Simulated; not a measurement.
# Ni2Cr2O6, r2SCAN: a self-consistent calculation at fixed positions

Program: an electronic-structure code (development build), plane waves with its own PAW datasets. The cell is a known structure type with other elements put in, at an estimated volume. It was generated, and needn't be a real material.

## Input

Lengths are in Å, energies in eV and positions fractional. Keys for the starting density, mixing and convergence are left out.

```yaml
crystal:
  lattice:
    - [5.00148548, 0.0, 0.0]
    - [-2.50074324, 4.33141586, 0.0]
    - [-2.50074324, 1.44380162, 4.61136372]
  atoms:
    - { symbol: Ni, position: [0.35605, 0.64395, 0.06815] }
    - { symbol: Ni, position: [0.64395, 0.35605, 0.93185] }
    - { symbol: Cr, position: [0.14676, 0.85324, 0.44028] }
    - { symbol: Cr, position: [0.85324, 0.14676, 0.55972] }
    - { symbol: O, position: [0.56275, 0.77953, 0.73437] }
    - { symbol: O, position: [0.22047, 0.04885, 0.73437] }
    - { symbol: O, position: [0.95115, 0.43725, 0.73437] }
    - { symbol: O, position: [0.43725, 0.22047, 0.26563] }
    - { symbol: O, position: [0.77953, 0.95115, 0.26563] }
    - { symbol: O, position: [0.04885, 0.56275, 0.26563] }
kpoints:
  mp_grid: { grid: [4, 4, 4], shift: [0.0, 0.0, 0.5] }
magnetization:
  spin_polarized: false
scf:
  occupations: { method: fermi_dirac, width: 0.1425 }
  lower_state_search: "off"
hamiltonian:
  pseudopotentials: { kind: paw }
  xc: r2scan
basis:
  ecutwfc: 500
```

## Result

- Free energy: -21865.8617 eV per cell, -2186.5862 eV per atom (its zero depends on the PAW datasets)
- Energy extrapolated to zero smearing: -21865.5532 eV per cell
- Valence electrons: 100
- k-points at the start of the run: 12
- Spin: not polarised

Electrons near each atom are the smooth valence density's integral over a sphere (radii in Å: Ni 1.38, Cr 1.40, O 0.95). The spheres may overlap, only waves up to 11 Å⁻¹ are summed, and the values aren't ionic charges.

| Atom | Electrons |
|---|---|
| Ni 1 | 17.54 |
| Ni 2 | 17.54 |
| Cr 3 | 14.58 |
| Cr 4 | 14.58 |
| O 5 | 5.71 |
| O 6 | 5.71 |
| O 7 | 5.71 |
| O 8 | 5.71 |
| O 9 | 5.71 |
| O 10 | 5.71 |

Long-wave Fourier components of the smooth valence density, as the integral over the cell of the density times exp(-iG·r), in electrons:

| h k l | d, Å | Re | Im |
|---|---|---|---|
| 0 0 1 | 4.611 | 4.19 | 0.00 |
| 1 -1 -1 | 4.133 | -3.41 | 0.00 |
| 1 0 0 | 4.133 | -3.41 | 0.00 |
| 0 1 0 | 4.133 | -3.41 | 0.00 |
| 1 0 -1 | 3.671 | -15.5 | 0.00 |
| 1 -1 0 | 3.671 | -15.5 | 0.00 |
| 0 1 1 | 3.671 | -15.5 | 0.00 |
| 0 1 -1 | 2.703 | -35.2 | 0.00 |
| 1 0 1 | 2.703 | -35.2 | 0.00 |
| 1 -1 -2 | 2.703 | -35.2 | 0.00 |
| 2 -1 -1 | 2.501 | 29.6 | 0.00 |
| 1 1 0 | 2.501 | 29.6 | 0.00 |
| 1 -2 -1 | 2.501 | 29.6 | 0.00 |
| 1 0 -2 | 2.332 | 1.77 | 0.00 |

This state isn't known to be the ground state. Spin polarisation was switched off, and a magnetic state may lie much lower.
